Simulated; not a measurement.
# PtNiF6, r2SCAN: a self-consistent calculation at fixed positions

Program: an electronic-structure code (development build), plane waves with its own PAW datasets. The cell is a known structure type with other elements put in, at an estimated volume. It was generated, and needn't be a real material.

## Input

Lengths are in Å, energies in eV and positions fractional. Keys for the starting density, mixing and convergence are left out.

```yaml
crystal:
  lattice:
    - [5.013991, 0.0, 0.0]
    - [-2.506995, 4.342246, 0.0]
    - [0.0, -2.894828, 4.616211]
  atoms:
    - { symbol: Pt, position: [0.0, 0.0, 0.0] }
    - { symbol: Ni, position: [0.5, 0.0, 0.5] }
    - { symbol: F, position: [0.236, 0.876, 0.751] }
    - { symbol: F, position: [0.875, 0.111, 0.751] }
    - { symbol: F, position: [0.64, 0.515, 0.751] }
    - { symbol: F, position: [0.764, 0.124, 0.249] }
    - { symbol: F, position: [0.125, 0.889, 0.249] }
    - { symbol: F, position: [0.36, 0.485, 0.249] }
kpoints:
  mp_grid: { grid: [4, 5, 4], shift: [0.0, 0.5, 0.5] }
magnetization:
  spin_polarized: false
scf:
  occupations: { method: cold, width: 0.2988 }
  lower_state_search: "off"
hamiltonian:
  pseudopotentials: { kind: paw }
  xc: r2scan
basis:
  ecutwfc: 500
```

## Result

- Free energy: -23235.6385 eV per cell, -2904.4548 eV per atom (its zero depends on the PAW datasets)
- Energy extrapolated to zero smearing: -23235.5844 eV per cell
- Valence electrons: 78
- k-points at the start of the run: 40
- Spin: not polarised

Electrons near each atom are the smooth valence density's integral over a sphere (radii in Å: Pt 1.40, Ni 1.38, F 0.96). The spheres may overlap, only waves up to 11 Å⁻¹ are summed, and the values aren't ionic charges.

| Atom | Electrons |
|---|---|
| Pt 1 | 17.97 |
| Ni 2 | 17.59 |
| F 3 | 6.78 |
| F 4 | 6.78 |
| F 5 | 6.78 |
| F 6 | 6.78 |
| F 7 | 6.78 |
| F 8 | 6.78 |

Long-wave Fourier components of the smooth valence density, as its integral over the cell times exp(-iG·r), in electrons:

| h k l | d, Å | Re | Im |
|---|---|---|---|
| 0 0 1 | 4.616 | -1.34 | 0.00 |
| 1 -1 0 | 4.143 | 0.08 | 0.00 |
| 0 1 -1 | 4.143 | 0.08 | 0.00 |
| 1 0 0 | 4.143 | 0.08 | 0.00 |
| 0 1 0 | 3.679 | 32.4 | 0.00 |
| 1 -1 1 | 3.679 | 32.4 | 0.00 |
| 1 0 -1 | 3.679 | 32.4 | 0.00 |
| 1 0 1 | 2.707 | 17.4 | 0.00 |
| 1 -1 -1 | 2.707 | 17.4 | 0.00 |
| 0 1 -2 | 2.707 | 17.4 | 0.00 |
| 1 -2 1 | 2.507 | 7.74 | 0.00 |
| 1 1 -1 | 2.507 | 7.74 | 0.00 |
| 2 -1 0 | 2.507 | 7.74 | 0.00 |
| 0 1 1 | 2.335 | -5.01 | 0.00 |

This state isn't known to be the ground state.
